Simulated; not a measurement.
# Sb3W2Cu, RPBE: a self-consistent calculation at fixed positions

Program: an electronic-structure code (development build), plane waves with its own PAW datasets. The cell is a known structure type with other elements put in, then strained and with its atoms displaced. It was generated, and needn't be a real material.

## Input

Lengths are in Å, energies in eV and positions fractional. Keys for the starting density, mixing and convergence are left out.

```yaml
crystal:
  lattice:
    - [3.785764, -0.00683, -0.015816]
    - [-0.00683, 3.818441, 0.01266]
    - [-0.034844, 0.027892, 8.401879]
  atoms:
    - { symbol: Sb, position: [0.998845, 0.517097, 0.382911] }
    - { symbol: Sb, position: [0.49336, 0.001521, 0.615228] }
    - { symbol: W, position: [0.019992, 0.48881, 0.725329] }
    - { symbol: W, position: [0.500414, 0.007826, 0.27655] }
    - { symbol: Sb, position: [0.468263, 0.479434, 0.001884] }
    - { symbol: Cu, position: [0.0168, 0.984923, 0.007379] }
kpoints:
  mp_grid: { grid: [5, 5, 2], shift: [0.0, 0.0, 0.0] }
magnetization:
  spin_polarized: false
scf:
  occupations: { method: fermi_dirac, width: 0.0191 }
  lower_state_search: "off"
hamiltonian:
  pseudopotentials: { kind: paw }
  xc: rpbe
basis:
  ecutwfc: 420
```

## Result

- Free energy: -46902.4299 eV per cell, -7817.0717 eV per atom (its zero depends on the PAW datasets)
- Energy extrapolated to zero smearing: -46902.4266 eV per cell
- Valence electrons: 92
- k-points at the start of the run: 26
- Spin: not polarised

Electrons near each atom are the smooth valence density's integral over a sphere (radii in Å: Sb 1.40, W 1.40, Cu 1.40). The spheres may overlap, only waves up to 11 Å⁻¹ are summed, and the values aren't ionic charges.

| Atom | Electrons |
|---|---|
| Sb 1 | 13.25 |
| Sb 2 | 13.26 |
| W 3 | 12.26 |
| W 4 | 12.27 |
| Sb 5 | 13.20 |
| Cu 6 | 18.60 |

Long-wave Fourier components of the smooth valence density, as its integral over the cell times exp(-iG·r), in electrons:

| h k l | d, Å | Re | Im |
|---|---|---|---|
| 0 0 1 | 8.402 | 7.38 | -1.10 |
| 0 0 2 | 4.201 | 11.3 | -1.54 |
| 0 1 0 | 3.818 | 5.62 | 0.07 |
| 1 0 0 | 3.786 | 5.58 | -5.29 |
| 0 1 1 | 3.485 | 6.37 | -4.59 |
| 0 1 -1 | 3.468 | 4.35 | 3.82 |
| 1 0 -1 | 3.462 | 4.53 | -6.09 |
| 1 0 1 | 3.441 | 7.18 | -0.28 |
| 0 1 2 | 2.835 | 4.95 | -12.4 |
| 1 0 -2 | 2.824 | 6.40 | -13.7 |
| 0 1 -2 | 2.816 | 6.83 | 14.5 |
| 1 0 2 | 2.801 | 4.70 | 8.82 |
| 0 0 3 | 2.800 | 38.1 | -2.19 |
| 1 -1 0 | 2.693 | -7.15 | -2.56 |

This state isn't known to be the ground state.
